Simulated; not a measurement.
# IrCl2, r2SCAN0: a self-consistent calculation at fixed positions

Program: an electronic-structure code (development build), plane waves with its own PAW datasets. The system is an isolated atom, molecule or cluster in a periodic box.

## Input

Lengths are in Å, energies in eV and positions fractional. Keys for the starting density, mixing and convergence are left out.

```yaml
crystal:
  lattice:
    - [11.763152, 0.0, 0.0]
    - [0.0, 11.824123, 0.0]
    - [0.0, 0.0, 11.601824]
  atoms:
    - { symbol: Ir, position: [0.40809843, 0.523439814, 0.426108471], spin: 1 }
    - { symbol: Cl, position: [0.398207484, 0.396154135, 0.596255296] }
    - { symbol: Cl, position: [0.601792516, 0.603845865, 0.403744704] }
kpoints:
  mp_grid: { grid: [1, 1, 1], shift: [0, 0, 0] }
magnetization:
  spin_polarized: true
scf:
  occupations: { method: fermi_dirac }
hamiltonian:
  pseudopotentials: { kind: paw }
  xc: r2scan0
basis:
  ecutwfc: 500
```

## Result

- Free energy: -14108.5899 eV per cell, -4702.8633 eV per atom (its zero depends on the PAW datasets)
- Energy extrapolated to zero smearing: -14108.5899 eV per cell
- Valence electrons: 31
- k-points at the start of the run: 1
- Spin: collinear
- Total spin moment of the cell: about 3.0 μB

Electrons near each atom are the smooth valence density's integral over a sphere (radii in Å: Ir 1.40, Cl 1.28). The spheres may overlap, only waves up to 11 Å⁻¹ are summed, and the values aren't ionic charges. The spin moments are the program's own, from other spheres that don't overlap.

| Atom | Electrons | Spin moment, μB |
|---|---|---|
| Ir 1 | 15.19 | 2.12 |
| Cl 2 | 6.11 | 0.14 |
| Cl 3 | 6.11 | 0.14 |

Long-wave Fourier components of the smooth valence density, as its integral over the cell times exp(-iG·r), in electrons:

| h k l | d, Å | Re | Im |
|---|---|---|---|
| 0 1 0 | 11.824 | -26.7 | 2.32 |
| 1 0 0 | 11.763 | -24.4 | -8.64 |
| 0 0 1 | 11.602 | -25.6 | -7.08 |
| 1 1 0 | 8.339 | 17.6 | 6.33 |
| 1 -1 0 | 8.339 | 24.6 | 10.1 |
| 0 1 1 | 8.281 | 27.6 | 4.75 |
| 0 1 -1 | 8.281 | 16.6 | -8.71 |
| 1 0 1 | 8.260 | 20.9 | 13.2 |
| 1 0 -1 | 8.260 | 19.4 | 1.71 |
| 1 1 1 | 6.771 | -19.0 | -11.5 |
| 1 1 -1 | 6.771 | -10.8 | 0.50 |
| 1 -1 1 | 6.771 | -15.8 | -13.7 |
| 1 -1 -1 | 6.771 | -24.6 | -3.78 |
| 0 2 0 | 5.912 | 16.8 | -4.10 |

This state isn't known to be the ground state.
